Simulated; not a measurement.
# O8P2In2B, a composed functional: a self-consistent calculation at fixed positions

Program: an electronic-structure code (development build), plane waves with its own PAW datasets. The cell is a crystal's, with a point defect. It was generated, and needn't be a real material.

## Input

Lengths are in Å, energies in eV and positions fractional. Keys for the starting density, mixing and convergence are left out.

```yaml
crystal:
  lattice:
    - [2.827244, 3.980878, -0.160261]
    - [2.804039, -3.96519, 0.10403]
    - [0.071688, 0.2278, -7.080961]
  atoms:
    - { symbol: O, position: [0.732564, 0.763953, 0.758995] }
    - { symbol: O, position: [0.293218, 0.243988, 0.254816] }
    - { symbol: O, position: [0.772607, 0.718699, 0.234264] }
    - { symbol: O, position: [0.214873, 0.2546, 0.745725] }
    - { symbol: P, position: [0.373826, 0.669063, 0.738925] }
    - { symbol: P, position: [0.624642, 0.341734, 0.237758] }
    - { symbol: In, position: [0.002952, 0.001073, 0.991689] }
    - { symbol: In, position: [0.992796, 0.018041, 0.513067] }
    - { symbol: O, position: [0.241128, 0.741908, 0.932521] }
    - { symbol: O, position: [0.760633, 0.254462, 0.424393] }
    - { symbol: O, position: [0.771131, 0.261634, 0.050292] }
    - { symbol: O, position: [0.277532, 0.760229, 0.567043] }
    - { symbol: B, position: [0.275533, 0.627069, 0.218851] }
kpoints:
  mp_grid: { grid: [4, 4, 3], shift: [0.0, 0.0, 0.5] }
magnetization:
  spin_polarized: false
scf:
  occupations: { method: fermi_dirac }
  lower_state_search: "off"
hamiltonian:
  pseudopotentials: { kind: paw }
  xc: { exchange: { slater: 0.54, rpw86: 0.46 }, correlation: lyp }
basis:
  ecutwfc: 420
```

## Result

- Free energy: -17124.5095 eV per cell, -1317.2700 eV per atom (its zero depends on the PAW datasets)
- Energy extrapolated to zero smearing: -17124.4767 eV per cell
- Valence electrons: 87
- k-points at the start of the run: 26
- Spin: not polarised

Electrons near each atom are the smooth valence density's integral over a sphere (radii in Å: O 0.95, P 1.39, In 1.40, B 1.15). The spheres may overlap, only waves up to 11 Å⁻¹ are summed, and the values aren't ionic charges.

| Atom | Electrons |
|---|---|
| O 1 | 5.75 |
| O 2 | 5.88 |
| O 3 | 5.67 |
| O 4 | 5.65 |
| P 5 | 8.20 |
| P 6 | 8.37 |
| In 7 | 11.77 |
| In 8 | 11.60 |
| O 9 | 5.89 |
| O 10 | 5.79 |
| O 11 | 5.87 |
| O 12 | 5.91 |
| B 13 | 2.13 |

Long-wave Fourier components of the smooth valence density, as its integral over the cell times exp(-iG·r), in electrons:

| h k l | d, Å | Re | Im |
|---|---|---|---|
| 0 0 1 | 7.068 | 1.37 | -0.51 |
| 1 0 0 | 4.602 | 15.6 | -1.30 |
| 0 1 0 | 4.581 | 14.2 | 0.26 |
| 1 -1 0 | 3.967 | 14.8 | 2.59 |
| 1 0 1 | 3.956 | 11.3 | 2.71 |
| 0 1 -1 | 3.883 | 9.65 | -2.06 |
| 0 1 1 | 3.807 | -11.5 | 5.27 |
| 1 0 -1 | 3.765 | -8.20 | -1.32 |
| 1 -1 1 | 3.560 | -8.05 | 0.06 |
| 0 0 2 | 3.534 | 5.21 | -0.89 |
| 1 -1 -1 | 3.367 | 7.85 | -3.85 |
| 1 0 2 | 2.879 | 15.8 | 1.73 |
| 0 1 -2 | 2.828 | 14.7 | -1.74 |
| 1 1 0 | 2.815 | 17.5 | -2.20 |

This state isn't known to be the ground state.
